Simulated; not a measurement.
# Au2Sb4Y2, a composed functional: a self-consistent calculation at fixed positions

Program: an electronic-structure code (development build), plane waves with its own PAW datasets. The cell is a known structure type with other elements put in, then strained and with its atoms displaced. It was generated, and needn't be a real material.

## Input

Lengths are in Å, energies in eV and positions fractional. Keys for the starting density, mixing and convergence are left out.

```yaml
crystal:
  lattice:
    - [4.449369, -0.038496, -0.064926]
    - [-0.038496, 4.386812, -0.037272]
    - [-0.152684, -0.087652, 10.357106]
  atoms:
    - { symbol: Au, position: [0.709219, 0.243133, 0.016779] }
    - { symbol: Au, position: [0.26506, 0.719087, 0.992565] }
    - { symbol: Sb, position: [0.252074, 0.226534, 0.17417] }
    - { symbol: Sb, position: [0.764176, 0.737442, 0.830842] }
    - { symbol: "Y", position: [0.199221, 0.247465, 0.762328] }
    - { symbol: "Y", position: [0.764051, 0.729955, 0.238419] }
    - { symbol: Sb, position: [0.748128, 0.257898, 0.486083] }
    - { symbol: Sb, position: [0.258866, 0.70705, 0.508557] }
kpoints:
  mp_grid: { grid: [3, 3, 1], shift: [0, 0, 0] }
magnetization:
  spin_polarized: false
scf:
  occupations: { method: fermi_dirac }
hamiltonian:
  pseudopotentials: { kind: paw }
  xc:
    exchange: hjs_pbesol
    correlation: pbesol
    exx: { coeff: 0.345, omega: 0.166 }
basis:
  ecutwfc: 420
```

## Result

The hybrid ran on the mesh above. Its free energy and density were then corrected to a 4×4×2 mesh, by adding the change that a PBEsol run showed between the two meshes.

- Free energy: -59537.1490 eV per cell, -7442.1436 eV per atom (its zero depends on the PAW datasets)
- Valence electrons: 120
- k-points at the start of the run: 5
- Spin: not polarised

Electrons near each atom are the smooth valence density's integral over a sphere (radii in Å: Au 1.40, Sb 1.40, Y 1.40). The spheres may overlap, only waves up to 11 Å⁻¹ are summed, and the values aren't ionic charges.

| Atom | Electrons |
|---|---|
| Au 1 | 17.96 |
| Au 2 | 17.95 |
| Sb 3 | 13.24 |
| Sb 4 | 13.23 |
| Y 5 | 8.71 |
| Y 6 | 8.72 |
| Sb 7 | 13.05 |
| Sb 8 | 13.04 |

Long-wave Fourier components of the smooth valence density, as its integral over the cell times exp(-iG·r), in electrons:

| h k l | d, Å | Re | Im |
|---|---|---|---|
| 0 0 1 | 10.353 | 22.8 | -1.76 |
| 0 0 2 | 5.176 | 26.1 | -0.54 |
| 1 0 0 | 4.447 | -2.12 | -0.09 |
| 0 1 0 | 4.386 | -5.90 | -0.62 |
| 1 0 -1 | 4.131 | -1.39 | -3.09 |
| 0 1 -1 | 4.064 | 10.8 | 2.01 |
| 1 0 1 | 4.043 | -5.96 | 2.66 |
| 0 1 1 | 4.013 | -7.74 | -1.06 |
| 0 0 3 | 3.451 | -16.2 | -2.27 |
| 1 0 -2 | 3.424 | 5.51 | -2.13 |
| 0 1 -2 | 3.375 | 10.7 | 2.11 |
| 1 0 2 | 3.325 | -20.8 | 1.23 |
| 0 1 2 | 3.318 | -20.0 | -1.57 |
| 1 -1 0 | 3.151 | -13.0 | 0.74 |

This state isn't known to be the ground state.
